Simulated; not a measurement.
# Cu2Ag2S2, RPBE: a self-consistent calculation at fixed positions

Program: an electronic-structure code (development build), plane waves with its own PAW datasets. The cell matches entry 9011275 of the Crystallography Open Database, at 0.972 times its volume per atom.

## Input

Lengths are in Å, energies in eV and positions fractional. Keys for the starting density, mixing and convergence are left out.

```yaml
crystal:
  lattice:
    - [2.01055748, 3.27761981, 0.0]
    - [2.01055748, -3.27761981, 0.0]
    - [0.0, 0.0, -7.89263927]
  atoms:
    - { symbol: Cu, position: [0.4328, 0.5672, 0.7514] }
    - { symbol: Cu, position: [0.5672, 0.4328, 0.2514] }
    - { symbol: Ag, position: [0.995, 0.005, 0.5] }
    - { symbol: Ag, position: [0.005, 0.995, 0.0] }
    - { symbol: S, position: [0.7859, 0.2141, 0.7516] }
    - { symbol: S, position: [0.2141, 0.7859, 0.2516] }
kpoints:
  mp_grid: { grid: [5, 5, 3], shift: [0.0, 0.0, 0.5] }
magnetization:
  spin_polarized: false
scf:
  occupations: { method: fermi_dirac }
  lower_state_search: "off"
hamiltonian:
  pseudopotentials: { kind: paw }
  xc: rpbe
basis:
  ecutwfc: 420
```

## Result

- Free energy: -30269.3072 eV per cell, -5044.8845 eV per atom (its zero depends on the PAW datasets)
- Energy extrapolated to zero smearing: -30269.3061 eV per cell
- Valence electrons: 88
- k-points at the start of the run: 18
- Spin: not polarised

Electrons near each atom are the smooth valence density's integral over a sphere (radii in Å: Cu 1.40, Ag 1.40, S 1.32). The spheres may overlap, only waves up to 11 Å⁻¹ are summed, and the values aren't ionic charges.

| Atom | Electrons |
|---|---|
| Cu 1 | 18.80 |
| Cu 2 | 18.80 |
| Ag 3 | 18.06 |
| Ag 4 | 18.06 |
| S 5 | 5.61 |
| S 6 | 5.61 |

Long-wave Fourier components of the smooth valence density, as the integral over the cell of the density times exp(-iG·r), in electrons:

| h k l | d, Å | Re | Im |
|---|---|---|---|
| 0 0 2 | 3.946 | -10.1 | 0.71 |
| 0 1 0 | 3.428 | 0.90 | 0.00 |
| 1 0 0 | 3.428 | 0.90 | 0.00 |
| 1 -1 0 | 3.278 | 41.4 | 0.00 |
| 0 1 1 | 3.144 | -6.69 | 0.87 |
| 0 1 -1 | 3.144 | 6.69 | 0.87 |
| 1 0 1 | 3.144 | 6.69 | -0.87 |
| 1 0 -1 | 3.144 | -6.69 | -0.87 |
| 1 -1 1 | 3.027 | -24.2 | -1.38 |
| 1 -1 -1 | 3.027 | 24.2 | -1.38 |
| 0 1 2 | 2.588 | 46.2 | -0.42 |
| 0 1 -2 | 2.588 | 46.2 | 0.42 |
| 1 0 2 | 2.588 | 46.2 | -0.42 |
| 1 0 -2 | 2.588 | 46.2 | 0.42 |

This state isn't known to be the ground state.
